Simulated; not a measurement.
# Sr12Sb4B12, r2SCAN: a self-consistent calculation at fixed positions

Program: an electronic-structure code (development build), plane waves with its own PAW datasets. The cell is disordered. It was generated, and needn't be a real material.

## Input

Lengths are in Å, energies in eV and positions fractional. Keys for the starting density, mixing and convergence are left out.

```yaml
crystal:
  lattice:
    - [9.62274, 0.130219, -0.3102]
    - [0.284535, 7.277914, -1.445716]
    - [0.523767, -0.317769, 8.837684]
  atoms:
    - { symbol: Sr, position: [0.021223, 0.62505, 0.87773] }
    - { symbol: Sr, position: [0.650705, 0.118534, 0.160207] }
    - { symbol: Sr, position: [0.833546, 0.474121, 0.565997] }
    - { symbol: Sr, position: [0.29873, 0.663949, 0.103406] }
    - { symbol: Sr, position: [0.244107, 0.905737, 0.679199] }
    - { symbol: Sr, position: [0.739885, 0.397195, 0.933055] }
    - { symbol: Sr, position: [0.739008, 0.886539, 0.797322] }
    - { symbol: Sr, position: [0.446791, 0.952983, 0.392364] }
    - { symbol: Sr, position: [0.314943, 0.268395, 0.21363] }
    - { symbol: Sr, position: [0.967155, 0.267572, 0.217148] }
    - { symbol: Sr, position: [0.494932, 0.547035, 0.49453] }
    - { symbol: Sr, position: [0.7914, 0.895269, 0.420776] }
    - { symbol: Sb, position: [0.151499, 0.982625, 0.008749] }
    - { symbol: Sb, position: [0.144163, 0.142457, 0.459212] }
    - { symbol: Sb, position: [0.193761, 0.498769, 0.57645] }
    - { symbol: Sb, position: [0.446827, 0.91386, 0.936612] }
    - { symbol: B, position: [0.67673, 0.613363, 0.224901] }
    - { symbol: B, position: [0.904781, 0.616068, 0.198508] }
    - { symbol: B, position: [0.025408, 0.275655, 0.918461] }
    - { symbol: B, position: [0.999612, 0.778329, 0.578419] }
    - { symbol: B, position: [0.737642, 0.759255, 0.067335] }
    - { symbol: B, position: [0.099619, 0.583432, 0.300132] }
    - { symbol: B, position: [0.9838, 0.034825, 0.774588] }
    - { symbol: B, position: [0.571603, 0.603964, 0.791791] }
    - { symbol: B, position: [0.463415, 0.36178, 0.964712] }
    - { symbol: B, position: [0.920687, 0.862434, 0.141239] }
    - { symbol: B, position: [0.836347, 0.1615, 0.671023] }
    - { symbol: B, position: [0.643065, 0.223712, 0.473434] }
kpoints:
  mp_grid: { grid: [2, 3, 2], shift: [0.5, 0.0, 0.0] }
magnetization:
  spin_polarized: false
scf:
  occupations: { method: fermi_dirac }
  lower_state_search: "off"
hamiltonian:
  pseudopotentials: { kind: paw }
  xc: r2scan
basis:
  ecutwfc: 500
```

## Result

- Free energy: -70510.1467 eV per cell, -2518.2195 eV per atom (its zero depends on the PAW datasets)
- Energy extrapolated to zero smearing: -70509.9038 eV per cell
- Valence electrons: 216
- k-points at the start of the run: 6
- Spin: not polarised

Electrons near each atom are the smooth valence density's integral over a sphere (radii in Å: Sr 1.40, Sb 1.40, B 1.15). The spheres may overlap, only waves up to 11 Å⁻¹ are summed, and the values aren't ionic charges.

| Atom | Electrons |
|---|---|
| Sr 1 | 8.22 |
| Sr 2 | 8.24 |
| Sr 3 | 8.19 |
| Sr 4 | 8.18 |
| Sr 5 | 8.29 |
| Sr 6 | 8.26 |
| Sr 7 | 8.24 |
| Sr 8 | 8.17 |
| Sr 9 | 8.23 |
| Sr 10 | 8.27 |
| Sr 11 | 8.20 |
| Sr 12 | 8.28 |
| Sb 13 | 13.35 |
| Sb 14 | 13.29 |
| Sb 15 | 13.29 |
| Sb 16 | 13.30 |
| B 17 | 2.38 |
| B 18 | 2.48 |
| B 19 | 2.37 |
| B 20 | 2.36 |
| B 21 | 2.52 |
| B 22 | 2.29 |
| B 23 | 2.50 |
| B 24 | 2.29 |
| B 25 | 2.19 |
| B 26 | 2.50 |
| B 27 | 2.41 |
| B 28 | 2.40 |

Long-wave Fourier components of the smooth valence density, as its integral over the cell times exp(-iG·r), in electrons:

| h k l | d, Å | Re | Im |
|---|---|---|---|
| 1 0 0 | 9.604 | 11.5 | -15.3 |
| 0 0 1 | 8.620 | 2.57 | -3.45 |
| 0 1 0 | 7.216 | 15.1 | 5.85 |
| 1 0 1 | 6.549 | -9.19 | 9.93 |
| 1 0 -1 | 6.289 | -3.94 | -0.96 |
| 0 1 -1 | 6.287 | 35.7 | 15.3 |
| 1 1 0 | 5.960 | -7.23 | -17.1 |
| 1 -1 0 | 5.596 | -6.18 | 2.17 |
| 1 1 -1 | 5.328 | 3.75 | -14.0 |
| 1 -1 1 | 5.196 | -11.5 | -24.3 |
| 0 1 1 | 4.998 | -2.39 | 5.19 |
| 2 0 0 | 4.802 | -16.5 | -9.79 |
| 1 1 1 | 4.565 | 11.1 | -0.92 |
| 1 -1 -1 | 4.314 | -21.2 | -6.42 |

This state isn't known to be the ground state.
